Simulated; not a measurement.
# Li8F8, a composed functional: a self-consistent calculation at fixed positions

Program: an electronic-structure code (development build), plane waves with its own PAW datasets. The cell is a known structure type with other elements put in, at an estimated volume, with no exact symmetry. It was generated, and needn't be a real material.

## Input

Lengths are in Å, energies in eV and positions fractional. Keys for the starting density, mixing and convergence are left out.

```yaml
crystal:
  lattice:
    - [5.11013368, 0.01143794, -0.00730162]
    - [0.01012198, 4.50800219, 0.00370165]
    - [0.66917003, 0.00830056, 8.33941509]
  atoms:
    - { symbol: Li, position: [0.881743, 0.393597, 0.346379] }
    - { symbol: Li, position: [0.593669, 0.90116, 0.184083] }
    - { symbol: Li, position: [0.111492, 0.645602, 0.647766] }
    - { symbol: Li, position: [0.392155, 0.118049, 0.837405] }
    - { symbol: Li, position: [0.180895, 0.652618, 0.031183] }
    - { symbol: Li, position: [0.328943, 0.122166, 0.495835] }
    - { symbol: Li, position: [0.801147, 0.367046, 0.966837] }
    - { symbol: Li, position: [0.69301, 0.856424, 0.520574] }
    - { symbol: F, position: [0.064019, 0.867443, 0.285087] }
    - { symbol: F, position: [0.442035, 0.364839, 0.216176] }
    - { symbol: F, position: [0.966683, 0.07673, 0.701073] }
    - { symbol: F, position: [0.538356, 0.561143, 0.787001] }
    - { symbol: F, position: [0.19776, 0.160316, 0.112453] }
    - { symbol: F, position: [0.302718, 0.651424, 0.392147] }
    - { symbol: F, position: [0.815914, 0.843592, 0.867298] }
    - { symbol: F, position: [0.700462, 0.321045, 0.622218] }
kpoints:
  mp_grid: { grid: [4, 4, 2], shift: [0.5, 0.0, 0.0] }
magnetization:
  spin_polarized: false
scf:
  occupations: { method: fermi_dirac }
  lower_state_search: "off"
hamiltonian:
  pseudopotentials: { kind: paw }
  xc: { exchange: { rpw86: 0.38, b88: 0.62 }, correlation: pbe }
basis:
  ecutwfc: 420
```

## Result

- Free energy: -8140.5770 eV per cell, -508.7861 eV per atom (its zero depends on the PAW datasets)
- Energy extrapolated to zero smearing: -8140.5761 eV per cell
- Valence electrons: 80
- k-points at the start of the run: 16
- Spin: not polarised

Electrons near each atom are the smooth valence density's integral over a sphere (radii in Å: Li 1.40, F 0.96). The spheres may overlap, only waves up to 11 Å⁻¹ are summed, and the values aren't ionic charges.

| Atom | Electrons |
|---|---|
| Li 1 | 2.36 |
| Li 2 | 2.39 |
| Li 3 | 2.52 |
| Li 4 | 2.45 |
| Li 5 | 2.41 |
| Li 6 | 2.44 |
| Li 7 | 2.40 |
| Li 8 | 2.43 |
| F 9 | 6.67 |
| F 10 | 6.67 |
| F 11 | 6.69 |
| F 12 | 6.67 |
| F 13 | 6.68 |
| F 14 | 6.68 |
| F 15 | 6.67 |
| F 16 | 6.68 |

Long-wave Fourier components of the smooth valence density, as its integral over the cell times exp(-iG·r), in electrons:

| h k l | d, Å | Re | Im |
|---|---|---|---|
| 0 0 1 | 8.340 | -1.71 | 1.01 |
| 1 0 0 | 5.094 | 0.12 | -2.04 |
| 0 1 0 | 4.508 | 0.85 | -0.76 |
| 1 0 1 | 4.508 | -19.9 | 0.08 |
| 1 0 -1 | 4.203 | 20.2 | -1.15 |
| 0 0 2 | 4.170 | -15.9 | -0.90 |
| 0 1 1 | 3.969 | 3.30 | -0.97 |
| 0 1 -1 | 3.963 | 2.26 | -2.00 |
| 1 1 0 | 3.383 | 16.9 | 4.32 |
| 1 -1 0 | 3.369 | 14.7 | -4.68 |
| 1 0 2 | 3.359 | -0.38 | -2.00 |
| 1 1 1 | 3.195 | -6.03 | 2.91 |
| 1 -1 1 | 3.180 | 6.35 | 1.68 |
| 1 0 -2 | 3.109 | 1.75 | 0.32 |

This state isn't known to be the ground state.
